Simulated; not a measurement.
# Cu2P2, PBE +U: a self-consistent calculation at fixed positions

Program: an electronic-structure code (development build), plane waves with its own PAW datasets. The cell is a known structure type with other elements put in, at an estimated volume. It was generated, and needn't be a real material.

## Input

Lengths are in Å, energies in eV and positions fractional. Keys for the starting density, mixing and convergence are left out.

```yaml
crystal:
  lattice:
    - [2.45921361, 2.45921361, 0.0]
    - [-2.45921361, 2.45921361, 0.0]
    - [0.0, 0.0, 4.91842722]
  atoms:
    - { symbol: Cu, position: [0.0, 0.0, 0.0], spin: 1.0 }
    - { symbol: Cu, position: [0.5, 0.5, 0.5], spin: 1.0 }
    - { symbol: P, position: [0.0, 0.0, 0.5] }
    - { symbol: P, position: [0.5, 0.5, 0.0] }
kpoints:
  mp_grid: { grid: [5, 5, 4], shift: [0.5, 0.5, 0.0] }
magnetization:
  spin_polarized: true
scf:
  occupations: { method: fermi_dirac }
hamiltonian:
  pseudopotentials: { kind: paw }
  xc: pbe
  hubbard:
    sites: [{ species: Cu, l: d, u_eff: 6.66 }]
    projectors: all-electron-ortho-atomic
basis:
  ecutwfc: 420
```

## Result

- Free energy: -14758.8939 eV per cell, -3689.7235 eV per atom (its zero depends on the PAW datasets)
- Energy extrapolated to zero smearing: -14758.8598 eV per cell
- Valence electrons: 48
- k-points at the start of the run: 18
- Spin: collinear, with every site's spin moment under 0.01 μB

Electrons near each atom are the smooth valence density's integral over a sphere (radii in Å: Cu 1.40, P 1.39). The spheres may overlap, only waves up to 11 Å⁻¹ are summed, and the values aren't ionic charges.

| Atom | Electrons |
|---|---|
| Cu 1 | 18.69 |
| Cu 2 | 18.69 |
| P 3 | 4.49 |
| P 4 | 4.49 |

Long-wave Fourier components of the smooth valence density, as its integral over the cell times exp(-iG·r), in electrons:

| h k l | d, Å | Re | Im |
|---|---|---|---|
| 0 1 1 | 2.840 | 25.4 | 0.00 |
| 0 1 -1 | 2.840 | 25.4 | 0.00 |
| 1 0 1 | 2.840 | 25.4 | 0.00 |
| 1 0 -1 | 2.840 | 25.4 | 0.00 |
| 0 0 2 | 2.459 | 28.1 | 0.00 |
| 1 1 0 | 2.459 | 28.1 | 0.00 |
| 1 -1 0 | 2.459 | 28.1 | 0.00 |
| 0 2 0 | 1.739 | 20.2 | 0.00 |
| 1 1 2 | 1.739 | 20.2 | 0.00 |
| 1 1 -2 | 1.739 | 20.2 | 0.00 |
| 1 -1 2 | 1.739 | 20.2 | 0.00 |
| 1 -1 -2 | 1.739 | 20.2 | 0.00 |
| 2 0 0 | 1.739 | 20.2 | 0.00 |
| 0 1 3 | 1.483 | 17.4 | 0.00 |

This state isn't known to be the ground state.
